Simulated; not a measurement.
# CsN4, r2SCAN: a self-consistent calculation at fixed positions

Program: an electronic-structure code (development build), plane waves with its own PAW datasets. The system is an isolated atom, molecule or cluster in a periodic box.

## Input

Lengths are in Å, energies in eV and positions fractional. Keys for the starting density, mixing and convergence are left out.

```yaml
crystal:
  lattice:
    - [12.12056, 0.0, 0.0]
    - [0.0, 12.107637, 0.0]
    - [0.0, 0.0, 12.128491]
  atoms:
    - { symbol: Cs, position: [0.512537011, 0.464196528, 0.466609724], spin: 0.2 }
    - { symbol: "N", position: [0.318765525, 0.482517554, 0.318131693], spin: 0.2 }
    - { symbol: "N", position: [0.603674921, 0.685388055, 0.505561408], spin: 0.2 }
    - { symbol: "N", position: [0.681234475, 0.314611945, 0.362965191], spin: 0.2 }
    - { symbol: "N", position: [0.43987065, 0.368687641, 0.681868307], spin: 0.2 }
kpoints:
  mp_grid: { grid: [1, 1, 1], shift: [0.0, 0.0, 0.0] }
magnetization:
  spin_polarized: true
scf:
  occupations: { method: gaussian, width: 0.0214 }
hamiltonian:
  pseudopotentials: { kind: paw }
  xc: r2scan
basis:
  ecutwfc: 500
```

## Result

- Free energy: -7207.4899 eV per cell, -1441.4980 eV per atom (its zero depends on the PAW datasets)
- Energy extrapolated to zero smearing: -7207.4899 eV per cell
- Valence electrons: 29
- k-points at the start of the run: 1
- Spin: collinear
- Total spin moment of the cell: about -11.0 μB

Electrons near each atom are the smooth valence density's integral over a sphere (radii in Å: Cs 1.40, N 1.02). The spheres may overlap, only waves up to 11 Å⁻¹ are summed, and the values aren't ionic charges. The spin moments are the program's own, from other spheres that don't overlap.

| Atom | Electrons | Spin moment, μB |
|---|---|---|
| Cs 1 | 6.68 | -0.07 |
| N 2 | 4.14 | -2.51 |
| N 3 | 4.14 | -2.48 |
| N 4 | 4.13 | -2.53 |
| N 5 | 4.13 | -2.52 |

Long-wave Fourier components of the smooth valence density, as its integral over the cell times exp(-iG·r), in electrons:

| h k l | d, Å | Re | Im |
|---|---|---|---|
| 0 0 1 | 12.129 | -20.1 | -5.26 |
| 1 0 0 | 12.121 | -20.6 | 1.81 |
| 0 1 0 | 12.108 | -19.9 | -5.96 |
| 1 0 1 | 8.573 | 16.1 | -3.16 |
| 1 0 -1 | 8.573 | 14.1 | -4.49 |
| 0 1 1 | 8.569 | 12.4 | 6.02 |
| 0 1 -1 | 8.569 | 14.7 | -2.54 |
| 1 1 0 | 8.566 | 14.2 | 5.63 |
| 1 -1 0 | 8.566 | 14.9 | -1.34 |
| 1 1 1 | 6.997 | -9.40 | -5.03 |
| 1 1 -1 | 6.997 | -10.5 | 4.69 |
| 1 -1 1 | 6.997 | -8.92 | 3.98 |
| 1 -1 -1 | 6.997 | -13.7 | -1.67 |
| 0 0 2 | 6.064 | 3.84 | 6.86 |

This state isn't known to be the ground state.
